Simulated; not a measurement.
# RhFeLi4Ge2Au2, PBE: a self-consistent calculation at fixed positions

Program: an electronic-structure code (development build), plane waves with its own PAW datasets. The cell is a stack of two films. It was generated, and needn't be a real material.

## Input

Lengths are in Å, energies in eV and positions fractional. Keys for the starting density, mixing and convergence are left out.

```yaml
crystal:
  lattice:
    - [4.386899, -0.039018, -0.007748]
    - [2.22724, -3.780232, 0.046029]
    - [-0.017886, -0.133025, 9.843379]
  atoms:
    - { symbol: Rh, position: [0.191983, 0.54121, 0.127987] }
    - { symbol: Fe, position: [0.482008, 0.856342, 0.037235] }
    - { symbol: Li, position: [0.814372, 0.005414, 0.275612] }
    - { symbol: Li, position: [0.136342, 0.406167, 0.609392] }
    - { symbol: Li, position: [0.105427, 0.418074, 0.371364] }
    - { symbol: Li, position: [0.492468, 0.676085, 0.732736] }
    - { symbol: Ge, position: [0.820416, 0.033509, 0.561749] }
    - { symbol: Ge, position: [0.116062, 0.385459, 0.89843] }
    - { symbol: Au, position: [0.476423, 0.744486, 0.436486] }
    - { symbol: Au, position: [0.788149, 0.084779, 0.82272] }
kpoints:
  mp_grid: { grid: [5, 5, 2], shift: [0.0, 0.5, 0.5] }
magnetization:
  spin_polarized: false
scf:
  occupations: { method: fermi_dirac }
  lower_state_search: "off"
hamiltonian:
  pseudopotentials: { kind: paw }
  xc: pbe
basis:
  ecutwfc: 420
```

## Result

- Free energy: -46590.6306 eV per cell, -4659.0631 eV per atom (its zero depends on the PAW datasets)
- Energy extrapolated to zero smearing: -46590.4828 eV per cell
- Valence electrons: 111
- k-points at the start of the run: 25
- Spin: not polarised

Electrons near each atom are the smooth valence density's integral over a sphere (radii in Å: Rh 1.40, Fe 1.40, Li 1.40, Ge 1.40, Au 1.40). The spheres may overlap, only waves up to 11 Å⁻¹ are summed, and the values aren't ionic charges.

| Atom | Electrons |
|---|---|
| Rh 1 | 16.14 |
| Fe 2 | 15.35 |
| Li 3 | 2.82 |
| Li 4 | 2.93 |
| Li 5 | 3.06 |
| Li 6 | 2.96 |
| Ge 7 | 12.96 |
| Ge 8 | 13.13 |
| Au 9 | 17.82 |
| Au 10 | 17.98 |

Long-wave Fourier components of the smooth valence density, as its integral over the cell times exp(-iG·r), in electrons:

| h k l | d, Å | Re | Im |
|---|---|---|---|
| 0 0 1 | 9.841 | 11.1 | 6.71 |
| 0 0 2 | 4.920 | 21.0 | 6.53 |
| 1 1 0 | 3.819 | -2.30 | 7.64 |
| 1 0 0 | 3.760 | -4.15 | -0.24 |
| 0 1 0 | 3.759 | 7.23 | 10.2 |
| 1 1 1 | 3.572 | -24.4 | 12.4 |
| 1 1 -1 | 3.548 | -9.91 | -0.45 |
| 0 1 1 | 3.544 | 10.1 | 7.74 |
| 1 0 -1 | 3.532 | 22.8 | -25.3 |
| 1 0 1 | 3.492 | -13.6 | -3.44 |
| 0 1 -1 | 3.481 | -27.3 | -19.1 |
| 0 0 3 | 3.280 | -19.8 | -10.5 |
| 1 1 2 | 3.032 | 3.22 | -18.3 |
| 0 1 2 | 3.027 | 11.8 | 16.7 |

This state isn't known to be the ground state.
